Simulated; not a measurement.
# Fe2I4, a composed functional: a self-consistent calculation at fixed positions

Program: an electronic-structure code (development build), plane waves with its own PAW datasets. The cell is strained, with displaced atoms. It was generated, and needn't be a real material.

## Input

Lengths are in Å, energies in eV and positions fractional. Keys for the starting density, mixing and convergence are left out.

```yaml
crystal:
  lattice:
    - [6.194325, 3.536899, -0.027241]
    - [-2.067029, 3.540803, 0.022313]
    - [2.02225, 3.557998, 6.747737]
  atoms:
    - { symbol: Fe, position: [0.015174, 0.005343, 0.988375] }
    - { symbol: Fe, position: [0.502964, 0.525223, 0.010463] }
    - { symbol: I, position: [0.046927, 0.381808, 0.243064] }
    - { symbol: I, position: [0.543084, 0.85568, 0.260231] }
    - { symbol: I, position: [0.455331, 0.125933, 0.754791] }
    - { symbol: I, position: [0.962155, 0.63424, 0.748908] }
kpoints:
  mp_grid: { grid: [3, 5, 3], shift: [0.0, 0.0, 0.5] }
magnetization:
  spin_polarized: false
scf:
  occupations: { method: methfessel_paxton, width: 0.0299 }
  lower_state_search: "off"
hamiltonian:
  pseudopotentials: { kind: paw }
  xc: { exchange: { b88: 0.18, rpw86: 0.82 }, correlation: pbe }
basis:
  ecutwfc: 420
```

## Result

- Free energy: -39243.3662 eV per cell, -6540.5610 eV per atom (its zero depends on the PAW datasets)
- Energy extrapolated to zero smearing: -39243.3662 eV per cell
- Valence electrons: 100
- k-points at the start of the run: 23
- Spin: not polarised

Electrons near each atom are the smooth valence density's integral over a sphere (radii in Å: Fe 1.40, I 1.40). The spheres may overlap, only waves up to 11 Å⁻¹ are summed, and the values aren't ionic charges.

| Atom | Electrons |
|---|---|
| Fe 1 | 15.11 |
| Fe 2 | 15.07 |
| I 3 | 15.01 |
| I 4 | 15.01 |
| I 5 | 15.02 |
| I 6 | 15.01 |

Long-wave Fourier components of the smooth valence density, as its integral over the cell times exp(-iG·r), in electrons:

| h k l | d, Å | Re | Im |
|---|---|---|---|
| 0 0 1 | 6.750 | 29.5 | 0.14 |
| 1 0 0 | 6.326 | 0.00 | -2.09 |
| 1 0 1 | 6.287 | 1.32 | 0.57 |
| 0 1 1 | 3.935 | 0.67 | 4.04 |
| 0 1 0 | 3.911 | -0.84 | 3.43 |
| 1 0 -1 | 3.819 | 0.44 | -3.45 |
| 1 0 2 | 3.793 | -0.46 | 0.02 |
| 1 -1 0 | 3.569 | 3.51 | 1.25 |
| 2 0 1 | 3.566 | 1.00 | -1.92 |
| 1 1 1 | 3.540 | 0.42 | -3.23 |
| 0 0 2 | 3.375 | -20.1 | 1.16 |
| 1 -1 -1 | 3.173 | -14.4 | 1.00 |
| 2 0 0 | 3.163 | 59.2 | -3.53 |
| 2 0 2 | 3.143 | -12.7 | -0.91 |

This state isn't known to be the ground state.
